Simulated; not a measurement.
# Sn3Rh3Ho3, r2SCAN: a self-consistent calculation at fixed positions

Program: an electronic-structure code (development build), plane waves with its own PAW datasets. The cell is a known structure type with other elements put in, at an estimated volume. It was generated, and needn't be a real material.

## Input

Lengths are in Å, energies in eV and positions fractional. Keys for the starting density, mixing and convergence are left out.

```yaml
crystal:
  lattice:
    - [7.47990655, 0.0, 0.0]
    - [-3.73995327, 6.47778946, 0.0]
    - [0.0, 0.0, 3.69536993]
  atoms:
    - { symbol: Sn, position: [0.2642, 0.0, 0.5] }
    - { symbol: Sn, position: [0.7358, 0.7358, 0.5] }
    - { symbol: Sn, position: [0.0, 0.2642, 0.5] }
    - { symbol: Rh, position: [0.6667, 0.3333, 0.5] }
    - { symbol: Rh, position: [0.3333, 0.6667, 0.5] }
    - { symbol: Ho, position: [0.59722, 0.0, 0.0] }
    - { symbol: Ho, position: [0.40278, 0.40278, 0.0] }
    - { symbol: Ho, position: [0.0, 0.59722, 0.0] }
    - { symbol: Rh, position: [0.0, 0.0, 0.0] }
kpoints:
  mp_grid: { grid: [3, 3, 5], shift: [0.0, 0.0, 0.0] }
magnetization:
  spin_polarized: false
scf:
  occupations: { method: fermi_dirac, width: 0.0159 }
  lower_state_search: standard
hamiltonian:
  pseudopotentials: { kind: paw }
  xc: r2scan
basis:
  ecutwfc: 500
```

## Result

- Free energy: -71352.5085 eV per cell, -7928.0565 eV per atom (its zero depends on the PAW datasets)
- Energy extrapolated to zero smearing: -71352.4672 eV per cell
- Valence electrons: 156
- k-points at the start of the run: 23 (the crystal's symmetry wasn't imposed)
- Spin: not polarised

Electrons near each atom are the smooth valence density's integral over a sphere (radii in Å: Sn 1.40, Rh 1.40, Ho 1.40). The spheres may overlap, only waves up to 11 Å⁻¹ are summed, and the values aren't ionic charges.

| Atom | Electrons |
|---|---|
| Sn 1 | 12.47 |
| Sn 2 | 12.48 |
| Sn 3 | 12.47 |
| Rh 4 | 16.40 |
| Rh 5 | 16.40 |
| Ho 6 | 19.01 |
| Ho 7 | 19.01 |
| Ho 8 | 19.01 |
| Rh 9 | 16.51 |

Long-wave Fourier components of the smooth valence density, as its integral over the cell times exp(-iG·r), in electrons:

| h k l | d, Å | Re | Im |
|---|---|---|---|
| 0 1 0 | 6.478 | -1.92 | 0.00 |
| 1 0 0 | 6.478 | -1.92 | 0.00 |
| 1 -1 0 | 6.478 | -1.94 | 0.00 |
| 1 1 0 | 3.740 | 6.53 | 11.3 |
| 1 -2 0 | 3.740 | 6.52 | 11.3 |
| 2 -1 0 | 3.740 | 6.52 | -11.3 |
| 0 0 1 | 3.695 | 4.76 | 0.00 |
| 0 2 0 | 3.239 | 15.5 | -0.01 |
| 2 0 0 | 3.239 | 15.5 | -0.01 |
| 2 -2 0 | 3.239 | 15.5 | 0.00 |
| 0 1 1 | 3.210 | 6.69 | -0.01 |
| 0 1 -1 | 3.210 | 6.69 | 0.00 |
| 1 0 1 | 3.210 | 6.69 | 0.00 |
| 1 0 -1 | 3.210 | 6.69 | -0.01 |

This state isn't known to be the ground state.
